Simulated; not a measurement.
# Bi4Pr2Au2, PBE: a self-consistent calculation at fixed positions

Program: an electronic-structure code (development build), plane waves with its own PAW datasets. The cell matches entry 1561801 of the Crystallography Open Database, at 1.033 times its volume per atom.

## Input

Lengths are in Å, energies in eV and positions fractional. Keys for the starting density, mixing and convergence are left out.

```yaml
crystal:
  lattice:
    - [4.670288, 0.0, 0.0]
    - [0.0, 4.670288, 0.0]
    - [0.0, 0.0, 9.968456]
  atoms:
    - { symbol: Bi, position: [0.25, 0.25, 0.81824] }
    - { symbol: Bi, position: [0.75, 0.75, 0.18176] }
    - { symbol: Pr, position: [0.75, 0.75, 0.7625] }
    - { symbol: Pr, position: [0.25, 0.25, 0.2375] }
    - { symbol: Bi, position: [0.75, 0.25, 0.5] }
    - { symbol: Bi, position: [0.25, 0.75, 0.5] }
    - { symbol: Au, position: [0.75, 0.25, 0.0] }
    - { symbol: Au, position: [0.25, 0.75, 0.0] }
kpoints:
  mp_grid: { grid: [4, 4, 2], shift: [0.5, 0.5, 0.0] }
magnetization:
  spin_polarized: false
scf:
  occupations: { method: fermi_dirac }
  lower_state_search: "off"
hamiltonian:
  pseudopotentials: { kind: paw }
  xc: pbe
basis:
  ecutwfc: 420
```

## Result

- Free energy: -89757.7029 eV per cell, -11219.7129 eV per atom (its zero depends on the PAW datasets)
- Energy extrapolated to zero smearing: -89757.2571 eV per cell
- Valence electrons: 124
- k-points at the start of the run: 6
- Spin: not polarised

Electrons near each atom are the smooth valence density's integral over a sphere (radii in Å: Bi 1.40, Pr 1.40, Au 1.40). The spheres may overlap, only waves up to 11 Å⁻¹ are summed, and the values aren't ionic charges.

| Atom | Electrons |
|---|---|
| Bi 1 | 12.91 |
| Bi 2 | 12.91 |
| Pr 3 | 10.39 |
| Pr 4 | 10.39 |
| Bi 5 | 12.85 |
| Bi 6 | 12.85 |
| Au 7 | 17.85 |
| Au 8 | 17.85 |

Long-wave Fourier components of the smooth valence density, as its integral over the cell times exp(-iG·r), in electrons:

| h k l | d, Å | Re | Im |
|---|---|---|---|
| 0 0 1 | 9.969 | 21.7 | 0.00 |
| 0 0 2 | 4.984 | 21.4 | 0.00 |
| 0 1 1 | 4.229 | 2.99 | 0.00 |
| 0 1 -1 | 4.229 | -2.99 | 0.00 |
| 1 0 1 | 4.229 | 2.99 | 0.00 |
| 1 0 -1 | 4.229 | -2.99 | 0.00 |
| 0 1 2 | 3.408 | 11.5 | 0.00 |
| 0 1 -2 | 3.408 | -11.5 | 0.00 |
| 1 0 2 | 3.408 | 11.5 | 0.00 |
| 1 0 -2 | 3.408 | -11.5 | 0.00 |
| 0 0 3 | 3.323 | -11.8 | 0.00 |
| 1 1 0 | 3.302 | 12.8 | 0.00 |
| 1 -1 0 | 3.302 | -12.8 | 0.00 |
| 1 1 1 | 3.135 | 0.03 | 0.00 |

This state isn't known to be the ground state.
